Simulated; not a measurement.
# Mn2K2P2, a composed functional: a self-consistent calculation at fixed positions

Program: an electronic-structure code (development build), plane waves with its own PAW datasets. The cell matches entry 9008331 of the Crystallography Open Database, at 0.969 times its volume per atom.

## Input

Lengths are in Å, energies in eV and positions fractional. Keys for the starting density, mixing and convergence are left out.

```yaml
crystal:
  lattice:
    - [4.23038891, 0.0, 0.0]
    - [0.0, 4.23038891, 0.0]
    - [0.0, 0.0, 7.5879818]
  atoms:
    - { symbol: Mn, position: [0.0, 0.0, 0.0] }
    - { symbol: Mn, position: [0.5, 0.5, 0.0] }
    - { symbol: K, position: [0.5, 0.0, 0.644] }
    - { symbol: K, position: [0.0, 0.5, 0.356] }
    - { symbol: P, position: [0.5, 0.0, 0.188] }
    - { symbol: P, position: [0.0, 0.5, 0.812] }
kpoints:
  mp_grid: { grid: [4, 4, 3], shift: [0.0, 0.0, 0.5] }
magnetization:
  spin_polarized: false
scf:
  occupations: { method: fermi_dirac, width: 0.0563 }
  lower_state_search: "off"
hamiltonian:
  pseudopotentials: { kind: paw }
  xc: { exchange: r2scan, correlation: pbesol }
basis:
  ecutwfc: 500
```

## Result

- Free energy: -12429.9013 eV per cell, -2071.6502 eV per atom (its zero depends on the PAW datasets)
- Energy extrapolated to zero smearing: -12429.8584 eV per cell
- Valence electrons: 58
- k-points at the start of the run: 12
- Spin: not polarised

Electrons near each atom are the smooth valence density's integral over a sphere (radii in Å: Mn 1.40, K 1.40, P 1.39). The spheres may overlap, only waves up to 11 Å⁻¹ are summed, and the values aren't ionic charges.

| Atom | Electrons |
|---|---|
| Mn 1 | 14.25 |
| Mn 2 | 14.25 |
| K 3 | 7.89 |
| K 4 | 7.89 |
| P 5 | 4.51 |
| P 6 | 4.51 |

Long-wave Fourier components of the smooth valence density, as its integral over the cell times exp(-iG·r), in electrons:

| h k l | d, Å | Re | Im |
|---|---|---|---|
| 0 0 1 | 7.588 | 21.7 | 0.00 |
| 0 0 2 | 3.794 | 16.5 | 0.00 |
| 0 1 1 | 3.695 | 0.00 | 4.40 |
| 0 1 -1 | 3.695 | 0.00 | -4.40 |
| 1 0 1 | 3.695 | 0.00 | -4.40 |
| 1 0 -1 | 3.695 | 0.00 | 4.40 |
| 1 1 0 | 2.991 | 6.99 | 0.00 |
| 1 -1 0 | 2.991 | 6.99 | 0.00 |
| 0 1 2 | 2.825 | 0.00 | -11.3 |
| 0 1 -2 | 2.825 | 0.00 | 11.3 |
| 1 0 2 | 2.825 | 0.00 | 11.3 |
| 1 0 -2 | 2.825 | 0.00 | -11.3 |
| 1 1 1 | 2.783 | 24.6 | 0.00 |
| 1 1 -1 | 2.783 | 24.6 | 0.00 |

This state isn't known to be the ground state.
